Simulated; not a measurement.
# Pt8Eu2B2, PBE: a self-consistent calculation at fixed positions

Program: an electronic-structure code (development build), plane waves with its own PAW datasets. The cell is disordered. It was generated, and needn't be a real material.

## Input

Lengths are in Å, energies in eV and positions fractional. Keys for the starting density, mixing and convergence are left out.

```yaml
crystal:
  lattice:
    - [5.245233, -0.81384, 0.36779]
    - [0.017014, 6.685933, -1.271096]
    - [-0.096004, -0.789437, 6.147574]
  atoms:
    - { symbol: Pt, position: [0.234746, 0.853426, 0.652611] }
    - { symbol: Pt, position: [0.971981, 0.5824, 0.354255] }
    - { symbol: Pt, position: [0.663222, 0.971551, 0.479285] }
    - { symbol: Pt, position: [0.801988, 0.792588, 0.076973] }
    - { symbol: Pt, position: [0.249938, 0.935024, 0.238298] }
    - { symbol: Pt, position: [0.013484, 0.156823, 0.081329] }
    - { symbol: Eu, position: [0.461271, 0.459591, 0.224318] }
    - { symbol: Pt, position: [0.584082, 0.074344, 0.905892] }
    - { symbol: Pt, position: [0.652606, 0.579903, 0.681956] }
    - { symbol: Eu, position: [0.121275, 0.48598, 0.817681] }
    - { symbol: B, position: [0.457381, 0.248639, 0.60658] }
    - { symbol: B, position: [0.827794, 0.295248, 0.472851] }
kpoints:
  mp_grid: { grid: [4, 3, 3], shift: [0.0, 0.5, 0.0] }
magnetization:
  spin_polarized: false
scf:
  occupations: { method: fermi_dirac }
  lower_state_search: "off"
hamiltonian:
  pseudopotentials: { kind: paw }
  xc: pbe
basis:
  ecutwfc: 420
```

## Result

- Free energy: -118015.7687 eV per cell, -9834.6474 eV per atom (its zero depends on the PAW datasets)
- Energy extrapolated to zero smearing: -118014.8970 eV per cell
- Valence electrons: 184
- k-points at the start of the run: 19
- Spin: not polarised

Electrons near each atom are the smooth valence density's integral over a sphere (radii in Å: Pt 1.40, Eu 1.40, B 1.15). The spheres may overlap, only waves up to 11 Å⁻¹ are summed, and the values aren't ionic charges.

| Atom | Electrons |
|---|---|
| Pt 1 | 17.07 |
| Pt 2 | 17.20 |
| Pt 3 | 17.17 |
| Pt 4 | 17.21 |
| Pt 5 | 16.96 |
| Pt 6 | 17.10 |
| Eu 7 | 14.88 |
| Pt 8 | 17.09 |
| Pt 9 | 17.18 |
| Eu 10 | 14.87 |
| B 11 | 2.55 |
| B 12 | 2.64 |

Long-wave Fourier components of the smooth valence density, as its integral over the cell times exp(-iG·r), in electrons:

| h k l | d, Å | Re | Im |
|---|---|---|---|
| 0 1 0 | 6.401 | 10.1 | 22.5 |
| 0 0 1 | 5.891 | 5.04 | -9.17 |
| 1 0 0 | 5.250 | 2.23 | 7.02 |
| 0 1 -1 | 5.189 | 10.4 | -9.94 |
| 1 -1 0 | 4.385 | -7.60 | -5.70 |
| 1 -1 1 | 3.979 | 11.9 | -5.66 |
| 1 0 1 | 3.968 | 7.08 | -12.2 |
| 1 0 -1 | 3.873 | 11.3 | 12.4 |
| 0 1 1 | 3.798 | 7.26 | -21.9 |
| 1 1 0 | 3.797 | -12.8 | 2.26 |
| 1 1 -1 | 3.457 | -2.84 | 9.29 |
| 0 2 -1 | 3.257 | -20.8 | -10.2 |
| 0 2 0 | 3.200 | 36.2 | -2.68 |
| 1 -1 -1 | 3.186 | 22.7 | 27.5 |

This state isn't known to be the ground state.
